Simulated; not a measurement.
# Ga3Sb4, r2SCAN with spin-orbit coupling: a self-consistent calculation at fixed positions

Program: an electronic-structure code (development build), plane waves with its own PAW datasets. The cell is a crystal's, with a point defect. It was generated, and needn't be a real material.

## Input

Lengths are in Å, energies in eV and positions fractional. Keys for the starting density, mixing and convergence are left out.

```yaml
crystal:
  lattice:
    - [-3.028087, 6.073417, 3.047926]
    - [3.019715, -3.020709, 6.05548]
    - [3.028731, 3.035569, 0.002922]
  atoms:
    - { symbol: Ga, position: [0.010723, 0.996917, 0.980875] }
    - { symbol: Ga, position: [0.989405, 0.497928, 0.482912] }
    - { symbol: Ga, position: [0.48488, 0.755551, 0.778502] }
    - { symbol: Sb, position: [0.13426, 0.171388, 0.428841] }
    - { symbol: Sb, position: [0.127786, 0.700134, 0.916722] }
    - { symbol: Sb, position: [0.623377, 0.9398, 0.201742] }
    - { symbol: Sb, position: [0.625456, 0.441983, 0.694606] }
kpoints:
  mp_grid: { grid: [3, 3, 5], shift: [0.0, 0.0, 0.5] }
magnetization:
  noncollinear: true
  spin_orbit: true
scf:
  occupations: { method: fermi_dirac }
hamiltonian:
  pseudopotentials: { kind: paw_fr }
  xc: r2scan
basis:
  ecutwfc: 500
```

## Result

- Free energy: -37315.8411 eV per cell, -5330.8344 eV per atom (its zero depends on the PAW datasets)
- Energy extrapolated to zero smearing: -37315.7857 eV per cell
- Valence electrons: 99
- k-points at the start of the run: 23
- Spin: spinor wavefunctions, with every site's spin moment under 0.01 μB

Electrons near each atom are the smooth valence density's integral over a sphere (radii in Å: Ga 1.40, Sb 1.40). The spheres may overlap, only waves up to 11 Å⁻¹ are summed, and the values aren't ionic charges.

| Atom | Electrons |
|---|---|
| Ga 1 | 12.20 |
| Ga 2 | 12.02 |
| Ga 3 | 12.13 |
| Sb 4 | 13.13 |
| Sb 5 | 13.30 |
| Sb 6 | 13.08 |
| Sb 7 | 13.01 |

Long-wave Fourier components of the smooth valence density, as its integral over the cell times exp(-iG·r), in electrons:

| h k l | d, Å | Re | Im |
|---|---|---|---|
| 0 1 0 | 7.301 | 2.59 | 13.2 |
| 1 0 0 | 7.013 | 11.2 | -1.93 |
| 1 -1 0 | 5.555 | -0.53 | 7.12 |
| 1 1 0 | 4.674 | 1.99 | -13.2 |
| 1 0 1 | 4.104 | -0.01 | -10.6 |
| 0 0 1 | 4.098 | 0.98 | 11.0 |
| 1 -1 1 | 3.656 | 11.2 | 1.27 |
| 0 1 1 | 3.653 | 7.26 | 1.96 |
| 0 2 0 | 3.650 | 11.0 | 0.53 |
| 2 0 0 | 3.506 | 27.8 | -37.9 |
| 1 1 1 | 3.504 | 29.5 | 41.1 |
| 0 1 -1 | 3.499 | 29.9 | 39.1 |
| 1 -2 0 | 3.492 | 29.5 | 40.3 |
| 2 -1 0 | 3.396 | 1.01 | -14.4 |

This state isn't known to be the ground state.
